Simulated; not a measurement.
# Ni4In6, r2SCAN: a self-consistent calculation at fixed positions

Program: an electronic-structure code (development build), plane waves with its own PAW datasets. The cell is strained, with displaced atoms. It was generated, and needn't be a real material.

## Input

Lengths are in Å, energies in eV and positions fractional. Keys for the starting density, mixing and convergence are left out.

```yaml
crystal:
  lattice:
    - [2.219072, 3.901672, -5.225593]
    - [-2.234116, 3.907011, -0.002447]
    - [2.327495, 3.957577, 5.312234]
  atoms:
    - { symbol: Ni, position: [0.096398, 0.333621, 0.235589] }
    - { symbol: Ni, position: [0.585472, 0.377255, 0.726752] }
    - { symbol: Ni, position: [0.37496, 0.70174, 0.249606] }
    - { symbol: Ni, position: [0.906742, 0.660004, 0.769668] }
    - { symbol: In, position: [0.345955, 0.347844, 0.990173] }
    - { symbol: In, position: [0.851395, 0.328863, 0.499962] }
    - { symbol: In, position: [0.15172, 0.68159, 0.521684] }
    - { symbol: In, position: [0.634115, 0.694504, 0.01893] }
    - { symbol: In, position: [0.993512, 0.024368, 0.993231] }
    - { symbol: In, position: [0.513192, 0.9901, 0.508392] }
kpoints:
  mp_grid: { grid: [3, 5, 3], shift: [0.0, 0.0, 0.5] }
magnetization:
  spin_polarized: false
scf:
  occupations: { method: gaussian, width: 0.0113 }
  lower_state_search: "off"
hamiltonian:
  pseudopotentials: { kind: paw }
  xc: r2scan
basis:
  ecutwfc: 500
```

## Result

- Free energy: -57053.7594 eV per cell, -5705.3759 eV per atom (its zero depends on the PAW datasets)
- Energy extrapolated to zero smearing: -57053.7592 eV per cell
- Valence electrons: 150
- k-points at the start of the run: 23
- Spin: not polarised

Electrons near each atom are the smooth valence density's integral over a sphere (radii in Å: Ni 1.38, In 1.40). The spheres may overlap, only waves up to 11 Å⁻¹ are summed, and the values aren't ionic charges.

| Atom | Electrons |
|---|---|
| Ni 1 | 17.55 |
| Ni 2 | 17.65 |
| Ni 3 | 17.62 |
| Ni 4 | 17.65 |
| In 5 | 11.57 |
| In 6 | 11.54 |
| In 7 | 11.55 |
| In 8 | 11.51 |
| In 9 | 11.57 |
| In 10 | 11.52 |

Long-wave Fourier components of the smooth valence density, as the integral over the cell of the density times exp(-iG·r), in electrons:

| h k l | d, Å | Re | Im |
|---|---|---|---|
| 0 0 1 | 6.363 | 1.20 | 1.72 |
| 1 0 0 | 6.225 | 0.88 | -3.19 |
| 1 0 -1 | 5.268 | 36.1 | -1.22 |
| 1 1 0 | 4.141 | 1.57 | -4.56 |
| 0 1 1 | 4.137 | -0.93 | -5.57 |
| 1 0 1 | 3.923 | -32.4 | -3.04 |
| 1 1 1 | 3.918 | -28.5 | 1.36 |
| 0 1 0 | 3.890 | -29.6 | 4.17 |
| 1 0 -2 | 3.233 | -0.83 | -1.53 |
| 0 0 2 | 3.182 | -7.95 | -6.44 |
| 2 0 -1 | 3.179 | 1.41 | -3.85 |
| 0 1 2 | 3.159 | 26.5 | -0.37 |
| 1 1 -1 | 3.148 | 20.9 | -2.23 |
| 2 1 0 | 3.128 | -7.82 | -2.32 |

This state isn't known to be the ground state. Spin polarisation was switched off, and a magnetic state may lie much lower.
